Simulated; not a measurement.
# Ni4Sb4, PBE with spin-orbit coupling: a self-consistent calculation at fixed positions

Program: an electronic-structure code (development build), plane waves with its own PAW datasets. The cell is strained, with displaced atoms. It was generated, and needn't be a real material.

## Input

Lengths are in Å, energies in eV and positions fractional. Keys for the starting density, mixing and convergence are left out.

```yaml
crystal:
  lattice:
    - [3.984528, 0.031632, -5.161591]
    - [-1.98239, 3.443945, -0.013441]
    - [3.995775, -0.002335, 5.17022]
  atoms:
    - { symbol: Ni, position: [0.005302, 0.008139, 0.98443] }
    - { symbol: Ni, position: [0.49018, 0.987743, 0.470467] }
    - { symbol: Ni, position: [0.233182, 0.974712, 0.723747] }
    - { symbol: Ni, position: [0.761828, 0.013641, 0.252744] }
    - { symbol: Sb, position: [0.036545, 0.65353, 0.298573] }
    - { symbol: Sb, position: [0.524981, 0.639786, 0.772245] }
    - { symbol: Sb, position: [0.461022, 0.327707, 0.195264] }
    - { symbol: Sb, position: [0.947993, 0.310482, 0.692044] }
kpoints:
  mp_grid: { grid: [3, 5, 3], shift: [0.0, 0.0, 0.5] }
magnetization:
  noncollinear: true
  spin_orbit: true
scf:
  occupations: { method: fermi_dirac }
hamiltonian:
  pseudopotentials: { kind: paw_fr }
  xc: pbe
basis:
  ecutwfc: 420
```

## Result

- Free energy: -49309.5717 eV per cell, -6163.6965 eV per atom (its zero depends on the PAW datasets)
- Energy extrapolated to zero smearing: -49309.4911 eV per cell
- Valence electrons: 132
- k-points at the start of the run: 23
- Spin: spinor wavefunctions, with every site's spin moment under 0.01 μB

Electrons near each atom are the smooth valence density's integral over a sphere (radii in Å: Ni 1.38, Sb 1.40). The spheres may overlap, only waves up to 11 Å⁻¹ are summed, and the values aren't ionic charges.

| Atom | Electrons |
|---|---|
| Ni 1 | 17.72 |
| Ni 2 | 17.84 |
| Ni 3 | 17.91 |
| Ni 4 | 17.88 |
| Sb 5 | 13.26 |
| Sb 6 | 13.14 |
| Sb 7 | 13.21 |
| Sb 8 | 13.24 |

Long-wave Fourier components of the smooth valence density, as its integral over the cell times exp(-iG·r), in electrons:

| h k l | d, Å | Re | Im |
|---|---|---|---|
| 1 0 0 | 5.759 | 2.54 | -1.44 |
| 0 0 1 | 5.752 | -5.07 | -1.29 |
| 1 0 -1 | 5.166 | -2.57 | -2.22 |
| 0 1 -1 | 3.717 | 0.82 | -1.80 |
| 1 -1 0 | 3.700 | -0.68 | 0.58 |
| 1 0 1 | 3.466 | 37.3 | 4.93 |
| 0 1 0 | 3.451 | 37.5 | -0.76 |
| 1 -1 1 | 3.443 | 38.7 | 5.54 |
| 2 0 -1 | 3.086 | -1.55 | -0.99 |
| 1 0 -2 | 3.082 | 3.27 | -1.87 |
| 2 0 0 | 2.880 | 30.4 | 2.73 |
| 1 1 -1 | 2.878 | -28.3 | -5.01 |
| 0 0 2 | 2.876 | -28.6 | -0.25 |
| 0 1 -2 | 2.872 | 29.7 | -4.88 |

This state isn't known to be the ground state.
